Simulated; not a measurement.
# P4K3Pd2, r2SCAN: a self-consistent calculation at fixed positions

Program: an electronic-structure code (development build), plane waves with its own PAW datasets. The cell is a crystal's, with a point defect. It was generated, and needn't be a real material.

## Input

Lengths are in Å, energies in eV and positions fractional. Keys for the starting density, mixing and convergence are left out.

```yaml
crystal:
  lattice:
    - [6.546045, 0.00712, -0.054998]
    - [3.265237, -7.111783, 0.021143]
    - [0.051061, 0.041299, -6.025189]
  atoms:
    - { symbol: P, position: [0.268072, 0.779172, 0.726542] }
    - { symbol: P, position: [0.690772, 0.252032, 0.274391] }
    - { symbol: P, position: [0.066718, 0.20298, 0.273154] }
    - { symbol: P, position: [0.941223, 0.774452, 0.720947] }
    - { symbol: K, position: [0.435335, 0.173619, 0.755065] }
    - { symbol: K, position: [0.587877, 0.813679, 0.246199] }
    - { symbol: Pd, position: [0.007943, 0.014543, 0.981849] }
    - { symbol: Pd, position: [0.015109, 0.033366, 0.511008] }
    - { symbol: K, position: [0.74451, 0.569055, 0.736849] }
kpoints:
  mp_grid: { grid: [3, 3, 3], shift: [0.0, 0.0, 0.5] }
magnetization:
  spin_polarized: false
scf:
  occupations: { method: fermi_dirac }
  lower_state_search: "off"
hamiltonian:
  pseudopotentials: { kind: paw }
  xc: r2scan
basis:
  ecutwfc: 500
```

## Result

- Free energy: -21637.4610 eV per cell, -2404.1623 eV per atom (its zero depends on the PAW datasets)
- Energy extrapolated to zero smearing: -21637.3762 eV per cell
- Valence electrons: 83
- k-points at the start of the run: 14
- Spin: not polarised

Electrons near each atom are the smooth valence density's integral over a sphere (radii in Å: P 1.39, K 1.40, Pd 1.40). The spheres may overlap, only waves up to 11 Å⁻¹ are summed, and the values aren't ionic charges.

| Atom | Electrons |
|---|---|
| P 1 | 4.68 |
| P 2 | 4.30 |
| P 3 | 4.89 |
| P 4 | 4.64 |
| K 5 | 7.80 |
| K 6 | 7.80 |
| Pd 7 | 17.28 |
| Pd 8 | 17.62 |
| K 9 | 7.99 |

Long-wave Fourier components of the smooth valence density, as its integral over the cell times exp(-iG·r), in electrons:

| h k l | d, Å | Re | Im |
|---|---|---|---|
| 0 1 0 | 7.115 | 34.9 | -1.38 |
| 0 0 1 | 6.024 | -2.74 | 10.3 |
| 1 0 0 | 5.951 | 24.0 | 5.57 |
| 1 1 0 | 5.942 | 22.6 | -13.2 |
| 0 1 -1 | 4.629 | 3.78 | 3.99 |
| 0 1 1 | 4.567 | -2.48 | -1.29 |
| 1 0 1 | 4.279 | 2.08 | 2.87 |
| 1 1 1 | 4.251 | -5.44 | 2.74 |
| 1 1 -1 | 4.210 | 4.87 | 2.62 |
| 1 0 -1 | 4.190 | -3.89 | -2.66 |
| 1 -1 0 | 3.844 | 28.3 | -4.88 |
| 1 2 0 | 3.837 | 28.8 | -6.62 |
| 0 2 0 | 3.557 | 12.3 | -12.5 |
| 2 1 0 | 3.273 | 34.3 | -10.6 |

This state isn't known to be the ground state.
